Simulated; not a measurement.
# Se4CrLu2, a composed functional: a self-consistent calculation at fixed positions

Program: an electronic-structure code (development build), plane waves with its own PAW datasets. The cell is a known structure type with other elements put in, then strained and with its atoms displaced. It was generated, and needn't be a real material.

## Input

Lengths are in Å, energies in eV and positions fractional. Keys for the starting density, mixing and convergence are left out.

```yaml
crystal:
  lattice:
    - [0.01659, 3.543795, -0.01035]
    - [4.042775, -1.769293, 5.645133]
    - [3.116377, 0.030829, -5.65212]
  atoms:
    - { symbol: Se, position: [0.635054, 0.264738, 0.948731] }
    - { symbol: Se, position: [0.349332, 0.717788, 0.038086] }
    - { symbol: Cr, position: [0.062811, 0.015634, 0.998616] }
    - { symbol: Se, position: [0.920288, 0.782782, 0.534369] }
    - { symbol: Se, position: [0.100544, 0.195451, 0.443051] }
    - { symbol: Lu, position: [0.213136, 0.497777, 0.322572] }
    - { symbol: Lu, position: [0.734882, 0.477902, 0.681624] }
kpoints:
  mp_grid: { grid: [5, 3, 3], shift: [0.5, 0.0, 0.0] }
magnetization:
  spin_polarized: false
scf:
  occupations: { method: fermi_dirac }
  lower_state_search: "off"
hamiltonian:
  pseudopotentials: { kind: paw }
  xc: { exchange: r2scan, correlation: pbe }
basis:
  ecutwfc: 500
```

## Result

- Free energy: -54782.1838 eV per cell, -7826.0263 eV per atom (its zero depends on the PAW datasets)
- Energy extrapolated to zero smearing: -54782.0831 eV per cell
- Valence electrons: 128
- k-points at the start of the run: 23
- Spin: not polarised

Electrons near each atom are the smooth valence density's integral over a sphere (radii in Å: Se 1.40, Cr 1.40, Lu 1.40). The spheres may overlap, only waves up to 11 Å⁻¹ are summed, and the values aren't ionic charges.

| Atom | Electrons |
|---|---|
| Se 1 | 15.25 |
| Se 2 | 15.16 |
| Cr 3 | 13.04 |
| Se 4 | 15.36 |
| Se 5 | 15.39 |
| Lu 6 | 23.25 |
| Lu 7 | 23.16 |

Long-wave Fourier components of the smooth valence density, as its integral over the cell times exp(-iG·r), in electrons:

| h k l | d, Å | Re | Im |
|---|---|---|---|
| 0 1 0 | 6.271 | -28.6 | -4.31 |
| 0 0 1 | 5.828 | -6.58 | -0.47 |
| 0 1 -1 | 5.647 | 17.0 | -0.01 |
| 0 1 1 | 3.572 | 18.9 | -1.24 |
| 0 2 -1 | 3.447 | 1.51 | -3.90 |
| 1 0 0 | 3.415 | 17.0 | -5.57 |
| 1 -1 0 | 3.405 | 6.13 | -5.60 |
| 0 1 -2 | 3.225 | 12.2 | 2.31 |
| 0 2 0 | 3.135 | 3.37 | -1.60 |
| 1 -1 1 | 3.118 | 20.7 | 0.09 |
| 1 0 -1 | 3.094 | 15.8 | 3.57 |
| 0 0 2 | 2.914 | 23.7 | 4.77 |
| 0 2 -2 | 2.823 | -49.7 | -6.50 |
| 1 0 1 | 2.818 | -59.4 | -9.69 |

This state isn't known to be the ground state.
